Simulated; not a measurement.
# GaSiTe3, ωPBEh: a self-consistent calculation at fixed positions

Program: an electronic-structure code (development build), plane waves with its own PAW datasets. The cell is a known structure type with other elements put in, at an estimated volume. It was generated, and needn't be a real material.

## Input

Lengths are in Å, energies in eV and positions fractional. Keys for the starting density, mixing and convergence are left out.

```yaml
crystal:
  lattice:
    - [3.428273, 5.937942, 0.0]
    - [-3.428273, 5.937942, 0.0]
    - [0.0, 0.0, 6.914]
  atoms:
    - { symbol: Ga, position: [0.3333, 0.3334, 0.4999] }
    - { symbol: Si, position: [0.0, 0.0, 0.3382] }
    - { symbol: Te, position: [0.0, 0.6601, 0.23403] }
    - { symbol: Te, position: [0.3399, 0.0, 0.23403] }
    - { symbol: Te, position: [0.6601, 0.3399, 0.23403] }
kpoints:
  mp_grid: { grid: [2, 2, 2], shift: [0, 0, 0] }
magnetization:
  spin_polarized: false
scf:
  occupations: { method: fermi_dirac }
hamiltonian:
  pseudopotentials: { kind: paw }
  xc: wpbeh
basis:
  ecutwfc: 420
```

## Result

The hybrid ran on the mesh above. Its free energy and density were then corrected to a 3×3×3 mesh, by adding the change that a PBE run showed between the two meshes.

- Free energy: -25361.3547 eV per cell, -5072.2709 eV per atom (its zero depends on the PAW datasets)
- Valence electrons: 65
- k-points at the start of the run: 8
- Spin: not polarised

Electrons near each atom are the smooth valence density's integral over a sphere (radii in Å: Ga 1.40, Si 1.40, Te 1.40). The spheres may overlap, only waves up to 11 Å⁻¹ are summed, and the values aren't ionic charges.

| Atom | Electrons |
|---|---|
| Ga 1 | 11.62 |
| Si 2 | 3.34 |
| Te 3 | 14.06 |
| Te 4 | 14.06 |
| Te 5 | 14.06 |

Long-wave Fourier components of the smooth valence density, as its integral over the cell times exp(-iG·r), in electrons:

| h k l | d, Å | Re | Im |
|---|---|---|---|
| 0 0 1 | 6.914 | -9.19 | -45.1 |
| 1 0 0 | 5.938 | -4.00 | -9.98 |
| 0 1 0 | 5.938 | -4.00 | -9.98 |
| 1 1 0 | 5.938 | -4.00 | 9.98 |
| 1 0 1 | 4.505 | 4.28 | 8.25 |
| 1 0 -1 | 4.505 | 4.24 | 10.3 |
| 0 1 1 | 4.505 | 4.29 | 8.25 |
| 0 1 -1 | 4.505 | 4.25 | 10.3 |
| 1 1 1 | 4.505 | 4.24 | -10.3 |
| 1 1 -1 | 4.505 | 4.28 | -8.25 |
| 0 0 2 | 3.457 | -21.9 | -4.83 |
| 1 -1 0 | 3.428 | -4.54 | -27.0 |
| 2 1 0 | 3.428 | -4.54 | 27.1 |
| 1 2 0 | 3.428 | -4.54 | -27.1 |

This state isn't known to be the ground state.
